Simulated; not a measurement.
# SnHfPd, HSE06: a self-consistent calculation at fixed positions

Program: an electronic-structure code (development build), plane waves with its own PAW datasets. The cell is strained, with displaced atoms. It was generated, and needn't be a real material.

## Input

Lengths are in Å, energies in eV and positions fractional. Keys for the starting density, mixing and convergence are left out.

```yaml
crystal:
  lattice:
    - [-0.039752, 3.116517, 3.117143]
    - [3.10172, -0.004469, 3.08186]
    - [3.167344, 3.146858, -0.070094]
  atoms:
    - { symbol: Sn, position: [0.485486, 0.526707, 0.495108] }
    - { symbol: Hf, position: [0.004, 0.012821, 0.98572] }
    - { symbol: Pd, position: [0.263658, 0.237085, 0.248275], spin: 1.0 }
kpoints:
  mp_grid: { grid: [3, 3, 3], shift: [0, 0, 0] }
magnetization:
  spin_polarized: true
scf:
  occupations: { method: methfessel_paxton, width: 0.0338 }
hamiltonian:
  pseudopotentials: { kind: paw }
  xc: hse06
basis:
  ecutwfc: 420
```

## Result

The hybrid ran on the mesh above. Its free energy and density were then corrected to a 5×5×5 mesh, by adding the change that a PBE run showed between the two meshes.

- Free energy: -28727.6656 eV per cell, -9575.8885 eV per atom (its zero depends on the PAW datasets)
- Valence electrons: 58
- k-points at the start of the run: 14
- Spin: collinear, with every site's spin moment under 0.01 μB

Electrons near each atom are the smooth valence density's integral over a sphere (radii in Å: Sn 1.40, Hf 1.40, Pd 1.40). The spheres may overlap, only waves up to 11 Å⁻¹ are summed, and the values aren't ionic charges.

| Atom | Electrons |
|---|---|
| Sn 1 | 12.50 |
| Hf 2 | 23.87 |
| Pd 3 | 17.75 |

Long-wave Fourier components of the smooth valence density, as the integral over the cell of the density times exp(-iG·r), in electrons:

| h k l | d, Å | Re | Im |
|---|---|---|---|
| 0 0 1 | 3.691 | 9.95 | -12.0 |
| 1 0 0 | 3.643 | 8.73 | -14.6 |
| 0 1 0 | 3.590 | 11.0 | -13.2 |
| 1 1 1 | 3.582 | 9.71 | 13.3 |
| 0 1 1 | 3.153 | 14.2 | -2.12 |
| 1 0 1 | 3.134 | 14.1 | 3.08 |
| 1 1 0 | 3.133 | 14.1 | -2.47 |
| 1 0 -1 | 2.260 | 28.4 | -2.06 |
| 1 1 2 | 2.232 | 28.1 | 1.07 |
| 0 1 -1 | 2.228 | 27.8 | -2.88 |
| 1 -1 0 | 2.214 | 27.6 | 0.86 |
| 2 1 1 | 2.204 | 27.7 | -0.95 |
| 1 2 1 | 2.186 | 27.3 | -1.79 |
| 0 1 2 | 1.923 | 5.91 | 8.42 |

This state isn't known to be the ground state.
